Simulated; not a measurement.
# O2Pa2Br6, LDA: a self-consistent calculation at fixed positions

Program: an electronic-structure code (development build), plane waves with its own PAW datasets. The cell is strained, with displaced atoms. It was generated, and needn't be a real material.

## Input

Lengths are in Å, energies in eV and positions fractional. Keys for the starting density, mixing and convergence are left out.

```yaml
crystal:
  lattice:
    - [0.176397, 3.999848, 0.002717]
    - [8.170284, -1.614618, -0.111552]
    - [3.771395, 0.164759, -8.78822]
  atoms:
    - { symbol: O, position: [0.745536, 0.456442, 0.58905] }
    - { symbol: O, position: [0.322612, 0.583958, 0.425887] }
    - { symbol: Pa, position: [0.18247, 0.400485, 0.682332] }
    - { symbol: Pa, position: [0.87081, 0.61445, 0.320416] }
    - { symbol: Br, position: [0.313875, 0.679732, 0.748773] }
    - { symbol: Br, position: [0.655693, 0.349834, 0.242845] }
    - { symbol: Br, position: [0.577925, 0.228482, 0.962839] }
    - { symbol: Br, position: [0.397253, 0.793273, 0.080467] }
    - { symbol: Br, position: [0.048178, 0.087506, 0.671238] }
    - { symbol: Br, position: [0.922761, 0.909572, 0.339176] }
kpoints:
  mp_grid: { grid: [5, 3, 2], shift: [0.0, 0.0, 0.0] }
magnetization:
  spin_polarized: false
scf:
  occupations: { method: fermi_dirac }
  lower_state_search: "off"
hamiltonian:
  pseudopotentials: { kind: paw }
  xc: lda
basis:
  ecutwfc: 420
```

## Result

- Free energy: -43845.5288 eV per cell, -4384.5529 eV per atom (its zero depends on the PAW datasets)
- Energy extrapolated to zero smearing: -43845.5279 eV per cell
- Valence electrons: 80
- k-points at the start of the run: 16
- Spin: not polarised

Electrons near each atom are the smooth valence density's integral over a sphere (radii in Å: O 0.95, Pa 1.40, Br 1.40). The spheres may overlap, only waves up to 11 Å⁻¹ are summed, and the values aren't ionic charges.

| Atom | Electrons |
|---|---|
| O 1 | 5.78 |
| O 2 | 5.74 |
| Pa 3 | 9.88 |
| Pa 4 | 9.89 |
| Br 5 | 6.08 |
| Br 6 | 6.09 |
| Br 7 | 5.99 |
| Br 8 | 6.06 |
| Br 9 | 6.08 |
| Br 10 | 6.15 |

Long-wave Fourier components of the smooth valence density, as its integral over the cell times exp(-iG·r), in electrons:

| h k l | d, Å | Re | Im |
|---|---|---|---|
| 0 0 1 | 8.737 | -14.0 | -0.81 |
| 0 1 0 | 7.526 | -20.5 | 2.63 |
| 0 1 1 | 7.369 | 26.3 | -3.70 |
| 0 1 -1 | 4.817 | 0.50 | -1.94 |
| 0 1 2 | 4.695 | -4.43 | -0.53 |
| 0 0 2 | 4.369 | -11.6 | -2.32 |
| 0 2 1 | 4.116 | -16.7 | 4.79 |
| 1 0 0 | 3.937 | 1.81 | -1.00 |
| 1 -1 0 | 3.777 | -2.27 | -0.94 |
| 0 2 0 | 3.763 | 2.06 | -0.39 |
| 1 0 1 | 3.736 | 1.98 | 0.73 |
| 0 2 2 | 3.685 | 9.81 | -3.06 |
| 1 -1 -1 | 3.607 | 4.39 | -2.25 |
| 1 0 -1 | 3.459 | -20.9 | -1.31 |

This state isn't known to be the ground state.
